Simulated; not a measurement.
# Rh3Cr2As3, a composed functional: a self-consistent calculation at fixed positions

Program: an electronic-structure code (development build), plane waves with its own PAW datasets. The cell is a crystal's, with a point defect. It was generated, and needn't be a real material.

## Input

Lengths are in Å, energies in eV and positions fractional. Keys for the starting density, mixing and convergence are left out.

```yaml
crystal:
  lattice:
    - [6.55365, -0.008383, -0.025875]
    - [-3.284085, 5.603755, -0.000891]
    - [-0.01507, -0.0093, 3.833105]
  atoms:
    - { symbol: Rh, position: [0.292165, 0.011751, 0.946147] }
    - { symbol: Rh, position: [0.725015, 0.747027, 0.986561] }
    - { symbol: Rh, position: [0.021364, 0.258101, 0.966823] }
    - { symbol: Cr, position: [0.641333, 0.03788, 0.546611] }
    - { symbol: Cr, position: [0.397834, 0.409649, 0.452931] }
    - { symbol: As, position: [0.014267, 0.963543, 0.488264] }
    - { symbol: As, position: [0.354567, 0.654424, 0.975191] }
    - { symbol: As, position: [0.631029, 0.3184, 0.991565] }
kpoints:
  mp_grid: { grid: [3, 3, 5], shift: [0.5, 0.5, 0.5] }
magnetization:
  spin_polarized: false
scf:
  occupations: { method: gaussian, width: 0.1817 }
  lower_state_search: "off"
hamiltonian:
  pseudopotentials: { kind: paw }
  xc: { exchange: { slater: 0.66, rpbe: 0.34 }, correlation: lyp }
basis:
  ecutwfc: 420
```

## Result

- Free energy: -39852.0650 eV per cell, -4981.5081 eV per atom (its zero depends on the PAW datasets)
- Energy extrapolated to zero smearing: -39851.9464 eV per cell
- Valence electrons: 124
- k-points at the start of the run: 23
- Spin: not polarised

Electrons near each atom are the smooth valence density's integral over a sphere (radii in Å: Rh 1.40, Cr 1.40, As 1.40). The spheres may overlap, only waves up to 11 Å⁻¹ are summed, and the values aren't ionic charges.

| Atom | Electrons |
|---|---|
| Rh 1 | 16.62 |
| Rh 2 | 16.53 |
| Rh 3 | 16.23 |
| Cr 4 | 13.13 |
| Cr 5 | 13.22 |
| As 6 | 14.27 |
| As 7 | 14.56 |
| As 8 | 14.61 |

Long-wave Fourier components of the smooth valence density, as its integral over the cell times exp(-iG·r), in electrons:

| h k l | d, Å | Re | Im |
|---|---|---|---|
| 1 -1 0 | 5.663 | 18.9 | 6.86 |
| 1 0 0 | 5.650 | -13.0 | -1.43 |
| 0 1 0 | 5.599 | 15.0 | -8.67 |
| 0 0 1 | 3.833 | 27.7 | 9.43 |
| 2 -1 0 | 3.277 | 11.2 | 6.80 |
| 1 -2 0 | 3.247 | 0.66 | -21.7 |
| 1 1 0 | 3.240 | 12.9 | -1.73 |
| 1 0 -1 | 3.186 | -4.03 | -1.39 |
| 1 -1 -1 | 3.181 | -7.33 | 5.36 |
| 0 1 -1 | 3.170 | -11.8 | -3.59 |
| 1 -1 1 | 3.168 | -10.4 | -6.86 |
| 1 0 1 | 3.158 | -4.30 | -2.34 |
| 0 1 1 | 3.156 | -11.4 | 10.1 |
| 2 -2 0 | 2.831 | -5.29 | -3.42 |

This state isn't known to be the ground state.
